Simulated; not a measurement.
# Gd2As2, PBE: a self-consistent calculation at fixed positions

Program: an electronic-structure code (development build), plane waves with its own PAW datasets. The cell is disordered. It was generated, and needn't be a real material.

## Input

Lengths are in Å, energies in eV and positions fractional. Keys for the starting density, mixing and convergence are left out.

```yaml
crystal:
  lattice:
    - [3.727263, 0.521982, 1.045389]
    - [0.578937, 6.110352, 0.451779]
    - [0.095234, -0.379164, 4.855104]
  atoms:
    - { symbol: Gd, position: [0.477095, 0.6784, 0.356063] }
    - { symbol: Gd, position: [0.004293, 0.274139, 0.652073] }
    - { symbol: As, position: [0.055119, 0.849961, 0.95016] }
    - { symbol: As, position: [0.426268, 0.102594, 0.057988] }
kpoints:
  mp_grid: { grid: [5, 3, 4], shift: [0.0, 0.5, 0.5] }
magnetization:
  spin_polarized: false
scf:
  occupations: { method: fermi_dirac }
  lower_state_search: "off"
hamiltonian:
  pseudopotentials: { kind: paw }
  xc: pbe
basis:
  ecutwfc: 420
```

## Result

- Free energy: -28364.7857 eV per cell, -7091.1964 eV per atom (its zero depends on the PAW datasets)
- Energy extrapolated to zero smearing: -28363.9517 eV per cell
- Valence electrons: 66
- k-points at the start of the run: 30
- Spin: not polarised

Electrons near each atom are the smooth valence density's integral over a sphere (radii in Å: Gd 1.40, As 1.40). The spheres may overlap, only waves up to 11 Å⁻¹ are summed, and the values aren't ionic charges.

| Atom | Electrons |
|---|---|
| Gd 1 | 15.90 |
| Gd 2 | 15.90 |
| As 3 | 14.19 |
| As 4 | 14.19 |

Long-wave Fourier components of the smooth valence density, as the integral over the cell of the density times exp(-iG·r), in electrons:

| h k l | d, Å | Re | Im |
|---|---|---|---|
| 0 1 0 | 5.955 | 9.63 | 1.45 |
| 0 0 1 | 4.670 | 6.93 | -0.18 |
| 0 1 -1 | 3.814 | 5.83 | 1.03 |
| 1 0 0 | 3.634 | 0.65 | -11.0 |
| 0 1 1 | 3.550 | 31.7 | 3.94 |
| 1 1 0 | 3.522 | 2.80 | -13.3 |
| 1 0 1 | 3.369 | -0.60 | 18.2 |
| 1 1 1 | 3.190 | -3.55 | 19.3 |
| 0 2 0 | 2.978 | -17.1 | -5.25 |
| 1 -1 0 | 2.803 | 0.13 | 1.44 |
| 1 -1 1 | 2.728 | -3.34 | -28.6 |
| 1 2 0 | 2.655 | -10.1 | 27.2 |
| 0 2 -1 | 2.599 | 21.9 | 7.35 |
| 1 1 -1 | 2.543 | -3.78 | 15.9 |

This state isn't known to be the ground state. Spin polarisation was switched off, and a magnetic state may lie much lower.
